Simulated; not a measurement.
# Cs2SbAgCl6, PBE: a self-consistent calculation at fixed positions

Program: an electronic-structure code (development build), plane waves with its own PAW datasets. The cell is a slab in vacuum. It was generated, and needn't be a real material.

## Input

Lengths are in Å, energies in eV and positions fractional. Keys for the starting density, mixing and convergence are left out.

```yaml
crystal:
  lattice:
    - [7.395024, 0.0, 0.0]
    - [3.822193, -6.443124, 0.0]
    - [0.0, 0.0, 16.790191]
  atoms:
    - { symbol: Cs, position: [0.411673, 0.49992, 0.238221] }
    - { symbol: Cs, position: [0.822812, 0.789289, 0.033087] }
    - { symbol: Sb, position: [0.154098, 0.125899, 0.136488] }
    - { symbol: Ag, position: [0.791544, 0.884716, 0.304429] }
    - { symbol: Cl, position: [0.802517, 0.264881, 0.043057] }
    - { symbol: Cl, position: [0.951861, 0.462164, 0.22319] }
    - { symbol: Cl, position: [0.454379, 0.003303, 0.242745] }
    - { symbol: Cl, position: [0.302802, 0.815778, 0.061039] }
    - { symbol: Cl, position: [0.975909, 0.925654, 0.234866] }
    - { symbol: Cl, position: [0.30959, 0.250557, 0.045681] }
kpoints:
  mp_grid: { grid: [3, 3, 1], shift: [0.5, 0.5, 0.0] }
magnetization:
  spin_polarized: false
scf:
  occupations: { method: fermi_dirac }
  lower_state_search: "off"
hamiltonian:
  pseudopotentials: { kind: paw }
  xc: pbe
basis:
  ecutwfc: 420
```

## Result

- Free energy: -31903.0841 eV per cell, -3190.3084 eV per atom (its zero depends on the PAW datasets)
- Energy extrapolated to zero smearing: -31903.0841 eV per cell
- Valence electrons: 94
- k-points at the start of the run: 5
- Spin: not polarised

Electrons near each atom are the smooth valence density's integral over a sphere (radii in Å: Cs 1.40, Sb 1.40, Ag 1.40, Cl 1.28). The spheres may overlap, only waves up to 11 Å⁻¹ are summed, and the values aren't ionic charges.

| Atom | Electrons |
|---|---|
| Cs 1 | 6.69 |
| Cs 2 | 6.67 |
| Sb 3 | 13.00 |
| Ag 4 | 18.51 |
| Cl 5 | 6.16 |
| Cl 6 | 6.21 |
| Cl 7 | 6.27 |
| Cl 8 | 6.27 |
| Cl 9 | 6.73 |
| Cl 10 | 6.25 |

Long-wave Fourier components of the smooth valence density, as its integral over the cell times exp(-iG·r), in electrons:

| h k l | d, Å | Re | Im |
|---|---|---|---|
| 0 0 1 | 16.790 | 34.2 | -65.9 |
| 0 0 2 | 8.395 | -19.7 | -21.8 |
| 1 1 0 | 6.467 | -11.1 | 4.85 |
| 0 1 0 | 6.443 | 24.2 | 3.13 |
| 1 0 0 | 6.360 | 12.8 | 3.81 |
| 1 1 1 | 6.035 | 6.48 | -4.24 |
| 1 1 -1 | 6.035 | -6.42 | -22.0 |
| 0 1 1 | 6.015 | 9.04 | -28.6 |
| 0 1 -1 | 6.015 | -0.95 | 8.83 |
| 1 0 1 | 5.948 | 8.91 | -21.1 |
| 1 0 -1 | 5.948 | 0.63 | -1.81 |
| 0 0 3 | 5.597 | 12.5 | 7.11 |
| 1 1 2 | 5.123 | -16.4 | -13.9 |
| 1 1 -2 | 5.123 | 27.3 | -8.45 |

This state isn't known to be the ground state.
